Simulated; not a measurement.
# PrGeS4Li2, PBE +U: a self-consistent calculation at fixed positions

Program: an electronic-structure code (development build), plane waves with its own PAW datasets. The cell is a known structure type with other elements put in, at an estimated volume. It was generated, and needn't be a real material.

## Input

Lengths are in Å, energies in eV and positions fractional. Keys for the starting density, mixing and convergence are left out.

```yaml
crystal:
  lattice:
    - [-3.23790424, 3.23790424, 3.80749446]
    - [3.23790424, -3.23790424, 3.80749446]
    - [3.23790424, 3.23790424, -3.80749446]
  atoms:
    - { symbol: Pr, position: [0.0, 0.0, 0.0], spin: 2.0 }
    - { symbol: Ge, position: [0.5, 0.5, 0.0] }
    - { symbol: S, position: [0.46722, 0.46722, 0.60724] }
    - { symbol: S, position: [0.53278, 0.14002, 0.0] }
    - { symbol: S, position: [0.85998, 0.85998, 0.39276] }
    - { symbol: S, position: [0.14002, 0.53278, 0.0] }
    - { symbol: Li, position: [0.75, 0.25, 0.5] }
    - { symbol: Li, position: [0.25, 0.75, 0.5] }
kpoints:
  mp_grid: { grid: [4, 4, 4], shift: [0.5, 0.5, 0.5] }
magnetization:
  spin_polarized: true
scf:
  occupations: { method: fermi_dirac }
hamiltonian:
  pseudopotentials: { kind: paw }
  xc: pbe
  hubbard:
    projectors: all-electron-ortho-atomic
    sites: [{ species: Pr, l: f, u_eff: 3.76 }]
basis:
  ecutwfc: 420
```

## Result

- Free energy: -15255.8983 eV per cell, -1906.9873 eV per atom (its zero depends on the PAW datasets)
- Energy extrapolated to zero smearing: -15255.8625 eV per cell
- Valence electrons: 57
- k-points at the start of the run: 32 (the crystal's symmetry wasn't imposed)
- Spin: collinear
- Total spin moment of the cell: about 2.8 μB

Electrons near each atom are the smooth valence density's integral over a sphere (radii in Å: Pr 1.40, Ge 1.40, S 1.32, Li 1.40). The spheres may overlap, only waves up to 11 Å⁻¹ are summed, and the values aren't ionic charges. The spin moments are the program's own, from other spheres that don't overlap.

| Atom | Electrons | Spin moment, μB |
|---|---|---|
| Pr 1 | 10.46 | 2.60 |
| Ge 2 | 13.57 | 0.01 |
| S 3 | 5.46 | 0.00 |
| S 4 | 5.46 | -0.01 |
| S 5 | 5.46 | 0.00 |
| S 6 | 5.46 | -0.01 |
| Li 7 | 2.92 | 0.00 |
| Li 8 | 2.92 | 0.00 |

Eigenvalues of the Hubbard occupation matrices (spin up; spin down):

- Pr 1 4f: 0.00 0.00 0.00 0.00 0.70 0.98 0.98; 0.00 0.00 0.00 0.00 0.00 0.00 0.01

Long-wave Fourier components of the smooth valence density, as its integral over the cell times exp(-iG·r), in electrons:

| h k l | d, Å | Re | Im |
|---|---|---|---|
| 0 1 0 | 4.933 | -5.71 | -0.01 |
| 0 1 -1 | 4.933 | -5.71 | -0.01 |
| 1 0 0 | 4.933 | -5.71 | -0.01 |
| 1 0 -1 | 4.933 | -5.71 | -0.01 |
| 0 0 1 | 4.579 | 17.6 | 0.00 |
| 1 -1 0 | 4.579 | 17.6 | 0.00 |
| 1 1 -1 | 3.808 | 7.15 | -0.02 |
| 1 -1 1 | 3.238 | 10.7 | 0.00 |
| 1 -1 -1 | 3.238 | 10.7 | 0.00 |
| 0 2 -1 | 2.928 | 18.2 | -8.15 |
| 1 1 0 | 2.928 | 18.2 | 8.11 |
| 1 1 -2 | 2.928 | 18.2 | 8.11 |
| 2 0 -1 | 2.928 | 18.2 | -8.15 |
| 0 1 1 | 2.707 | -2.85 | -4.52 |

This state isn't known to be the ground state. An open f shell has many self-consistent states, and a run often ends in a higher one.
